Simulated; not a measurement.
# Fe2Lu2As2, r2SCAN: a self-consistent calculation at fixed positions

Program: an electronic-structure code (development build), plane waves with its own PAW datasets. The cell is a known structure type with other elements put in, then strained and with its atoms displaced. It was generated, and needn't be a real material.

## Input

Lengths are in Å, energies in eV and positions fractional. Keys for the starting density, mixing and convergence are left out.

```yaml
crystal:
  lattice:
    - [4.067497, 0.054616, 0.053794]
    - [0.054616, 4.043114, -0.062096]
    - [0.087781, -0.101329, 6.832924]
  atoms:
    - { symbol: Fe, position: [0.001645, 0.979734, 0.980121] }
    - { symbol: Fe, position: [0.53813, 0.465868, 0.006602] }
    - { symbol: Lu, position: [0.502684, 0.022566, 0.768644] }
    - { symbol: Lu, position: [0.992091, 0.4807, 0.250691] }
    - { symbol: As, position: [0.495649, 0.972294, 0.267546] }
    - { symbol: As, position: [0.019673, 0.497158, 0.758482] }
kpoints:
  mp_grid: { grid: [5, 5, 3], shift: [0.0, 0.0, 0.0] }
magnetization:
  spin_polarized: false
scf:
  occupations: { method: methfessel_paxton, width: 0.0504 }
  lower_state_search: "off"
hamiltonian:
  pseudopotentials: { kind: paw }
  xc: r2scan
basis:
  ecutwfc: 500
```

## Result

- Free energy: -48189.5040 eV per cell, -8031.5840 eV per atom (its zero depends on the PAW datasets)
- Energy extrapolated to zero smearing: -48189.5038 eV per cell
- Valence electrons: 112
- k-points at the start of the run: 38
- Spin: not polarised

Electrons near each atom are the smooth valence density's integral over a sphere (radii in Å: Fe 1.40, Lu 1.40, As 1.40). The spheres may overlap, only waves up to 11 Å⁻¹ are summed, and the values aren't ionic charges.

| Atom | Electrons |
|---|---|
| Fe 1 | 16.03 |
| Fe 2 | 16.03 |
| Lu 3 | 23.30 |
| Lu 4 | 23.08 |
| As 5 | 14.16 |
| As 6 | 14.29 |

Long-wave Fourier components of the smooth valence density, as its integral over the cell times exp(-iG·r), in electrons:

| h k l | d, Å | Re | Im |
|---|---|---|---|
| 0 0 1 | 6.829 | 31.6 | 1.18 |
| 1 0 0 | 4.065 | 0.23 | 2.55 |
| 0 1 0 | 4.041 | 0.02 | -4.55 |
| 1 0 1 | 3.535 | 1.63 | -10.4 |
| 0 1 -1 | 3.525 | -1.63 | -18.8 |
| 1 0 -1 | 3.453 | -2.03 | 16.0 |
| 0 1 1 | 3.432 | 2.72 | 15.4 |
| 0 0 2 | 3.414 | -33.8 | 10.1 |
| 1 1 0 | 2.906 | -30.2 | -0.10 |
| 1 -1 0 | 2.827 | -31.1 | -4.53 |
| 1 1 -1 | 2.677 | 28.2 | 0.76 |
| 1 1 1 | 2.671 | 11.7 | 2.33 |
| 1 -1 1 | 2.650 | 21.8 | -5.43 |
| 1 0 2 | 2.650 | -0.14 | 1.48 |

This state isn't known to be the ground state.
